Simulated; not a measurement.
# Si6Al10, a composed functional: a self-consistent calculation at fixed positions

Program: an electronic-structure code (development build), plane waves with its own PAW datasets. The cell is a known structure type with other elements put in, at an estimated volume. It was generated, and needn't be a real material.

## Input

Lengths are in Å, energies in eV and positions fractional. Keys for the starting density, mixing and convergence are left out.

```yaml
crystal:
  lattice:
    - [3.614529, 6.260547, 0.0]
    - [-3.614529, 6.260547, 0.0]
    - [0.0, 0.0, 4.90583]
  atoms:
    - { symbol: Si, position: [0.61, 0.39, 0.25] }
    - { symbol: Si, position: [0.61, 0.0, 0.75] }
    - { symbol: Si, position: [0.0, 0.61, 0.25] }
    - { symbol: Si, position: [0.39, 0.61, 0.75] }
    - { symbol: Si, position: [0.39, 0.0, 0.25] }
    - { symbol: Si, position: [0.0, 0.39, 0.75] }
    - { symbol: Al, position: [0.25, 0.75, 0.25] }
    - { symbol: Al, position: [0.25, 0.0, 0.75] }
    - { symbol: Al, position: [0.0, 0.25, 0.25] }
    - { symbol: Al, position: [0.75, 0.25, 0.75] }
    - { symbol: Al, position: [0.75, 0.0, 0.25] }
    - { symbol: Al, position: [0.0, 0.75, 0.75] }
    - { symbol: Al, position: [0.3333, 0.3334, 0.0] }
    - { symbol: Al, position: [0.6666, 0.6667, 0.5] }
    - { symbol: Al, position: [0.6667, 0.6666, 0.0] }
    - { symbol: Al, position: [0.3334, 0.3333, 0.5] }
kpoints:
  mp_grid: { grid: [3, 3, 4], shift: [0.0, 0.0, 0.0] }
magnetization:
  spin_polarized: false
scf:
  occupations: { method: fermi_dirac, width: 0.0241 }
  lower_state_search: "off"
hamiltonian:
  pseudopotentials: { kind: paw }
  xc: { exchange: r2scan, correlation: pbe }
basis:
  ecutwfc: 500
```

## Result

- Free energy: -9232.4250 eV per cell, -577.0266 eV per atom (its zero depends on the PAW datasets)
- Energy extrapolated to zero smearing: -9232.4193 eV per cell
- Valence electrons: 54
- k-points at the start of the run: 14
- Spin: not polarised

Electrons near each atom are the smooth valence density's integral over a sphere (radii in Å: Si 1.40, Al 1.40). The spheres may overlap, only waves up to 11 Å⁻¹ are summed, and the values aren't ionic charges.

| Atom | Electrons |
|---|---|
| Si 1 | 3.82 |
| Si 2 | 3.82 |
| Si 3 | 3.82 |
| Si 4 | 3.82 |
| Si 5 | 3.82 |
| Si 6 | 3.82 |
| Al 7 | 2.29 |
| Al 8 | 2.29 |
| Al 9 | 2.29 |
| Al 10 | 2.29 |
| Al 11 | 2.29 |
| Al 12 | 2.29 |
| Al 13 | 2.65 |
| Al 14 | 2.65 |
| Al 15 | 2.65 |
| Al 16 | 2.65 |

Long-wave Fourier components of the smooth valence density, as its integral over the cell times exp(-iG·r), in electrons:

| h k l | d, Å | Re | Im |
|---|---|---|---|
| 0 1 0 | 6.261 | -3.28 | 0.00 |
| 1 0 0 | 6.261 | -3.28 | 0.00 |
| 1 1 0 | 6.261 | -3.28 | 0.00 |
| 1 -1 0 | 3.615 | -2.60 | 0.00 |
| 1 2 0 | 3.615 | -2.60 | 0.00 |
| 2 1 0 | 3.615 | -2.60 | 0.00 |
| 0 2 0 | 3.130 | 0.87 | 0.00 |
| 2 0 0 | 3.130 | 0.87 | 0.00 |
| 2 2 0 | 3.130 | 0.87 | 0.00 |
| 1 -1 1 | 2.910 | -2.92 | 0.00 |
| 1 -1 -1 | 2.910 | 2.92 | 0.00 |
| 1 2 1 | 2.910 | -2.92 | 0.00 |
| 1 2 -1 | 2.910 | 2.93 | 0.00 |
| 2 1 1 | 2.910 | 2.92 | 0.00 |

This state isn't known to be the ground state.
